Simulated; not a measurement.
# S6CuTa2, PBEsol +U: a self-consistent calculation at fixed positions

Program: an electronic-structure code (development build), plane waves with its own PAW datasets. The cell is a known structure type with other elements put in, then strained and with its atoms displaced. It was generated, and needn't be a real material.

## Input

Lengths are in Å, energies in eV and positions fractional. Keys for the starting density, mixing and convergence are left out.

```yaml
crystal:
  lattice:
    - [-0.053391, 3.266425, -0.022423]
    - [5.844953, -1.729381, -0.03055]
    - [-1.515561, 1.720457, -8.522726]
  atoms:
    - { symbol: S, position: [0.003524, 0.770239, 0.751017] }
    - { symbol: S, position: [0.975205, 0.190468, 0.241664] }
    - { symbol: Cu, position: [0.055376, 0.029894, 0.021567] }
    - { symbol: S, position: [0.858827, 0.689827, 0.127632] }
    - { symbol: S, position: [0.173196, 0.287933, 0.895248] }
    - { symbol: Ta, position: [0.335952, 0.930167, 0.306573] }
    - { symbol: Ta, position: [0.664139, 0.059083, 0.712562] }
    - { symbol: S, position: [0.340209, 0.231582, 0.539663] }
    - { symbol: S, position: [0.63464, 0.757685, 0.489773] }
kpoints:
  mp_grid: { grid: [6, 3, 2], shift: [0.5, 0.0, 0.0] }
magnetization:
  spin_polarized: true
scf:
  occupations: { method: fermi_dirac }
hamiltonian:
  pseudopotentials: { kind: paw }
  xc: pbesol
  hubbard:
    projectors: all-electron-ortho-atomic
    sites: [{ species: Cu, l: d, u_eff: 4.33 }]
    double_counting: amf
basis:
  ecutwfc: 420
```

## Result

- Free energy: -31516.6452 eV per cell, -3501.8495 eV per atom (its zero depends on the PAW datasets)
- Energy extrapolated to zero smearing: -31516.5862 eV per cell
- Valence electrons: 81
- k-points at the start of the run: 18
- Spin: collinear, with every site's spin moment under 0.01 μB

Electrons near each atom are the smooth valence density's integral over a sphere (radii in Å: S 1.32, Cu 1.40, Ta 1.40). The spheres may overlap, only waves up to 11 Å⁻¹ are summed, and the values aren't ionic charges.

| Atom | Electrons |
|---|---|
| S 1 | 5.42 |
| S 2 | 5.82 |
| Cu 3 | 19.37 |
| S 4 | 5.36 |
| S 5 | 5.60 |
| Ta 6 | 11.50 |
| Ta 7 | 11.48 |
| S 8 | 5.46 |
| S 9 | 5.45 |

Eigenvalues of the Hubbard occupation matrices (spin up; spin down):

- Cu 3 3d: 0.84 0.97 0.98 0.98 0.99; 0.84 0.97 0.98 0.98 0.99

Long-wave Fourier components of the smooth valence density, as its integral over the cell times exp(-iG·r), in electrons:

| h k l | d, Å | Re | Im |
|---|---|---|---|
| 0 0 1 | 8.521 | 8.94 | -1.63 |
| 0 1 0 | 5.737 | 36.5 | -2.48 |
| 0 1 -1 | 5.170 | 3.19 | -2.58 |
| 0 1 1 | 4.432 | 13.8 | -6.48 |
| 0 0 2 | 4.261 | 1.45 | -4.47 |
| 0 1 -2 | 3.727 | 1.55 | -0.99 |
| 0 1 2 | 3.179 | 1.79 | -5.94 |
| 1 -1 1 | 3.146 | 11.5 | -3.79 |
| 1 0 0 | 3.082 | 12.0 | -5.22 |
| 1 -1 0 | 3.079 | 12.0 | -2.37 |
| 1 0 1 | 3.048 | 13.7 | -7.18 |
| 0 2 0 | 2.868 | 9.14 | -6.55 |
| 0 2 -1 | 2.865 | 8.25 | -3.86 |
| 0 0 3 | 2.840 | 15.0 | -5.48 |

This state isn't known to be the ground state.
